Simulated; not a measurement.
# Ho8Sb6, PBE: a self-consistent calculation at fixed positions

Program: an electronic-structure code (development build), plane waves with its own PAW datasets. The cell is strained, with displaced atoms. It was generated, and needn't be a real material.

## Input

Lengths are in Å, energies in eV and positions fractional. Keys for the starting density, mixing and convergence are left out.

```yaml
crystal:
  lattice:
    - [-4.500416, 4.501681, 4.509904]
    - [4.494134, -4.502453, 4.504395]
    - [4.507028, 4.509066, -4.510677]
  atoms:
    - { symbol: Ho, position: [0.149339, 0.173744, 0.171046] }
    - { symbol: Ho, position: [0.851526, 0.50129, 0.011963] }
    - { symbol: Ho, position: [0.523324, 0.018034, 0.386129] }
    - { symbol: Ho, position: [0.003299, 0.85763, 0.518413] }
    - { symbol: Ho, position: [0.334417, 0.498002, 0.997446] }
    - { symbol: Ho, position: [0.657726, 0.650981, 0.650148] }
    - { symbol: Ho, position: [0.005984, 0.353823, 0.503492] }
    - { symbol: Ho, position: [0.513137, 0.978054, 0.832874] }
    - { symbol: Sb, position: [0.250406, 0.615744, 0.358772] }
    - { symbol: Sb, position: [0.390483, 0.260466, 0.625657] }
    - { symbol: Sb, position: [0.775233, 0.861425, 0.130766] }
    - { symbol: Sb, position: [0.122817, 0.743308, 0.863343] }
    - { symbol: Sb, position: [0.611707, 0.360921, 0.246177] }
    - { symbol: Sb, position: [0.868855, 0.102684, 0.757414] }
kpoints:
  mp_grid: { grid: [3, 3, 3], shift: [0.5, 0.0, 0.0] }
magnetization:
  spin_polarized: false
scf:
  occupations: { method: fermi_dirac }
  lower_state_search: "off"
hamiltonian:
  pseudopotentials: { kind: paw }
  xc: pbe
basis:
  ecutwfc: 420
```

## Result

- Free energy: -129456.6620 eV per cell, -9246.9044 eV per atom (its zero depends on the PAW datasets)
- Energy extrapolated to zero smearing: -129453.9741 eV per cell
- Valence electrons: 258
- k-points at the start of the run: 14
- Spin: not polarised

Electrons near each atom are the smooth valence density's integral over a sphere (radii in Å: Ho 1.40, Sb 1.40). The spheres may overlap, only waves up to 11 Å⁻¹ are summed, and the values aren't ionic charges.

| Atom | Electrons |
|---|---|
| Ho 1 | 19.06 |
| Ho 2 | 19.02 |
| Ho 3 | 19.03 |
| Ho 4 | 19.03 |
| Ho 5 | 19.00 |
| Ho 6 | 19.07 |
| Ho 7 | 19.02 |
| Ho 8 | 19.01 |
| Sb 9 | 13.41 |
| Sb 10 | 13.37 |
| Sb 11 | 13.35 |
| Sb 12 | 13.33 |
| Sb 13 | 13.31 |
| Sb 14 | 13.44 |

Long-wave Fourier components of the smooth valence density, as its integral over the cell times exp(-iG·r), in electrons:

| h k l | d, Å | Re | Im |
|---|---|---|---|
| 1 0 -1 | 6.374 | 8.31 | 3.05 |
| 0 1 -1 | 6.373 | 1.12 | -4.11 |
| 0 0 1 | 6.373 | -5.89 | 3.55 |
| 1 0 0 | 6.372 | 2.94 | 3.10 |
| 0 1 0 | 6.365 | -2.93 | -0.46 |
| 1 -1 0 | 6.364 | 2.78 | 6.03 |
| 1 1 -1 | 4.507 | 2.28 | -0.87 |
| 1 -1 1 | 4.505 | 1.50 | -0.21 |
| 1 -1 -1 | 4.501 | 1.46 | 6.24 |
| 1 1 -2 | 3.682 | 14.4 | -3.11 |
| 0 1 -2 | 3.681 | -20.8 | -5.36 |
| 1 0 -2 | 3.680 | 13.1 | 7.49 |
| 2 0 -1 | 3.679 | -27.2 | 2.25 |
| 1 0 1 | 3.679 | -15.2 | -3.54 |

This state isn't known to be the ground state.
